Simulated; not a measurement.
# O6Pb2TeMg, a composed functional: a self-consistent calculation at fixed positions

Program: an electronic-structure code (development build), plane waves with its own PAW datasets. The cell is strained, with displaced atoms. It was generated, and needn't be a real material.

## Input

Lengths are in Å, energies in eV and positions fractional. Keys for the starting density, mixing and convergence are left out.

```yaml
crystal:
  lattice:
    - [-0.099795, 3.86358, 3.964464]
    - [4.047418, -0.181433, 4.046102]
    - [3.979501, 3.877301, -0.113516]
  atoms:
    - { symbol: O, position: [0.739931, 0.256278, 0.259451] }
    - { symbol: O, position: [0.260566, 0.737538, 0.263571] }
    - { symbol: O, position: [0.260375, 0.73892, 0.739328] }
    - { symbol: O, position: [0.742489, 0.259997, 0.74481] }
    - { symbol: O, position: [0.258196, 0.262408, 0.737354] }
    - { symbol: O, position: [0.742294, 0.740593, 0.259506] }
    - { symbol: Pb, position: [0.249745, 0.249029, 0.243376] }
    - { symbol: Pb, position: [0.750434, 0.752156, 0.744354] }
    - { symbol: Te, position: [0.494801, 0.498252, 0.500224] }
    - { symbol: Mg, position: [0.998945, 0.00122, 6.8e-05] }
kpoints:
  mp_grid: { grid: [2, 2, 2], shift: [0, 0, 0] }
magnetization:
  spin_polarized: false
scf:
  occupations: { method: fermi_dirac }
hamiltonian:
  pseudopotentials: { kind: paw }
  xc:
    exchange: pbe
    correlation: pbe
    exx: { coeff: 0.119, omega: 0.315 }
basis:
  ecutwfc: 420
```

## Result

The hybrid ran on the mesh above. Its free energy and density were then corrected to a 4×4×4 mesh, by adding the change that a PBE run showed between the two meshes.

- Free energy: -36124.9200 eV per cell, -3612.4920 eV per atom (its zero depends on the PAW datasets)
- Valence electrons: 90
- k-points at the start of the run: 8
- Spin: not polarised

Electrons near each atom are the smooth valence density's integral over a sphere (radii in Å: O 0.95, Pb 1.40, Te 1.40, Mg 1.40). The spheres may overlap, only waves up to 11 Å⁻¹ are summed, and the values aren't ionic charges.

| Atom | Electrons |
|---|---|
| O 1 | 5.72 |
| O 2 | 5.78 |
| O 3 | 5.72 |
| O 4 | 5.73 |
| O 5 | 5.74 |
| O 6 | 5.70 |
| Pb 7 | 11.73 |
| Pb 8 | 11.73 |
| Te 9 | 15.27 |
| Mg 10 | 9.51 |

Long-wave Fourier components of the smooth valence density, as its integral over the cell times exp(-iG·r), in electrons:

| h k l | d, Å | Re | Im |
|---|---|---|---|
| 0 1 0 | 4.779 | -5.79 | -0.20 |
| 0 0 1 | 4.671 | -5.81 | 0.03 |
| 1 0 0 | 4.650 | -5.59 | -0.30 |
| 1 1 1 | 4.497 | -5.54 | -0.48 |
| 0 1 1 | 4.061 | 10.7 | -1.00 |
| 1 1 0 | 4.058 | 10.6 | 0.81 |
| 1 0 1 | 3.955 | 10.6 | 0.18 |
| 0 1 -1 | 2.904 | 21.4 | -0.58 |
| 1 -1 0 | 2.895 | 21.3 | 0.71 |
| 1 0 -1 | 2.884 | 21.3 | 0.10 |
| 1 2 1 | 2.857 | 21.1 | 0.46 |
| 1 1 2 | 2.775 | 20.5 | 1.68 |
| 2 1 1 | 2.766 | 20.5 | 1.63 |
| 1 2 0 | 2.479 | -1.02 | -0.50 |

This state isn't known to be the ground state.
